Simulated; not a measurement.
# Cr4Hf8Cd2, r2SCAN: a self-consistent calculation at fixed positions

Program: an electronic-structure code (development build), plane waves with its own PAW datasets. The cell is a known structure type with other elements put in, at an estimated volume. It was generated, and needn't be a real material.

## Input

Lengths are in Å, energies in eV and positions fractional. Keys for the starting density, mixing and convergence are left out.

```yaml
crystal:
  lattice:
    - [0.0, 5.144382, 5.144382]
    - [5.144382, 0.0, 5.144382]
    - [5.144382, 5.144382, 0.0]
  atoms:
    - { symbol: Cr, position: [0.625, 0.625, 0.625] }
    - { symbol: Cr, position: [0.125, 0.625, 0.625] }
    - { symbol: Cr, position: [0.625, 0.625, 0.125] }
    - { symbol: Cr, position: [0.625, 0.125, 0.625] }
    - { symbol: Hf, position: [0.3893, 0.3893, 0.3893] }
    - { symbol: Hf, position: [0.4179, 0.8607, 0.8607] }
    - { symbol: Hf, position: [0.3893, 0.3893, 0.8321] }
    - { symbol: Hf, position: [0.8607, 0.4179, 0.8607] }
    - { symbol: Hf, position: [0.8321, 0.3893, 0.3893] }
    - { symbol: Hf, position: [0.8607, 0.8607, 0.8607] }
    - { symbol: Hf, position: [0.3893, 0.8321, 0.3893] }
    - { symbol: Hf, position: [0.8607, 0.8607, 0.4179] }
    - { symbol: Cd, position: [0.0, 0.0, 0.0] }
    - { symbol: Cd, position: [0.25, 0.25, 0.25] }
kpoints:
  mp_grid: { grid: [3, 3, 3], shift: [0.0, 0.0, 0.0] }
magnetization:
  spin_polarized: false
scf:
  occupations: { method: fermi_dirac }
  lower_state_search: "off"
hamiltonian:
  pseudopotentials: { kind: paw }
  xc: r2scan
basis:
  ecutwfc: 500
```

## Result

- Free energy: -155911.5510 eV per cell, -11136.5394 eV per atom (its zero depends on the PAW datasets)
- Energy extrapolated to zero smearing: -155911.3545 eV per cell
- Valence electrons: 304
- k-points at the start of the run: 4
- Spin: not polarised

Electrons near each atom are the smooth valence density's integral over a sphere (radii in Å: Cr 1.40, Hf 1.40, Cd 1.40). The spheres may overlap, only waves up to 11 Å⁻¹ are summed, and the values aren't ionic charges.

| Atom | Electrons |
|---|---|
| Cr 1 | 14.36 |
| Cr 2 | 14.36 |
| Cr 3 | 14.36 |
| Cr 4 | 14.36 |
| Hf 5 | 24.37 |
| Hf 6 | 24.37 |
| Hf 7 | 24.37 |
| Hf 8 | 24.37 |
| Hf 9 | 24.37 |
| Hf 10 | 24.37 |
| Hf 11 | 24.37 |
| Hf 12 | 24.37 |
| Cd 13 | 19.36 |
| Cd 14 | 19.36 |

Long-wave Fourier components of the smooth valence density, as its integral over the cell times exp(-iG·r), in electrons:

| h k l | d, Å | Re | Im |
|---|---|---|---|
| 0 1 0 | 5.940 | -17.6 | 17.6 |
| 1 0 0 | 5.940 | -17.6 | 17.6 |
| 1 1 1 | 5.940 | -17.6 | -17.6 |
| 0 0 1 | 5.940 | -17.6 | 17.6 |
| 1 2 1 | 3.638 | 35.1 | 0.00 |
| 2 1 1 | 3.638 | 35.1 | 0.00 |
| 0 1 -1 | 3.638 | 35.1 | 0.00 |
| 1 0 -1 | 3.638 | 35.1 | 0.00 |
| 1 1 2 | 3.638 | 35.1 | 0.00 |
| 1 -1 0 | 3.638 | 35.1 | 0.00 |
| 0 1 2 | 3.102 | 22.7 | 22.7 |
| 0 2 1 | 3.102 | 22.7 | 22.7 |
| 1 0 2 | 3.102 | 22.7 | 22.7 |
| 1 2 0 | 3.102 | 22.7 | 22.7 |

This state isn't known to be the ground state.
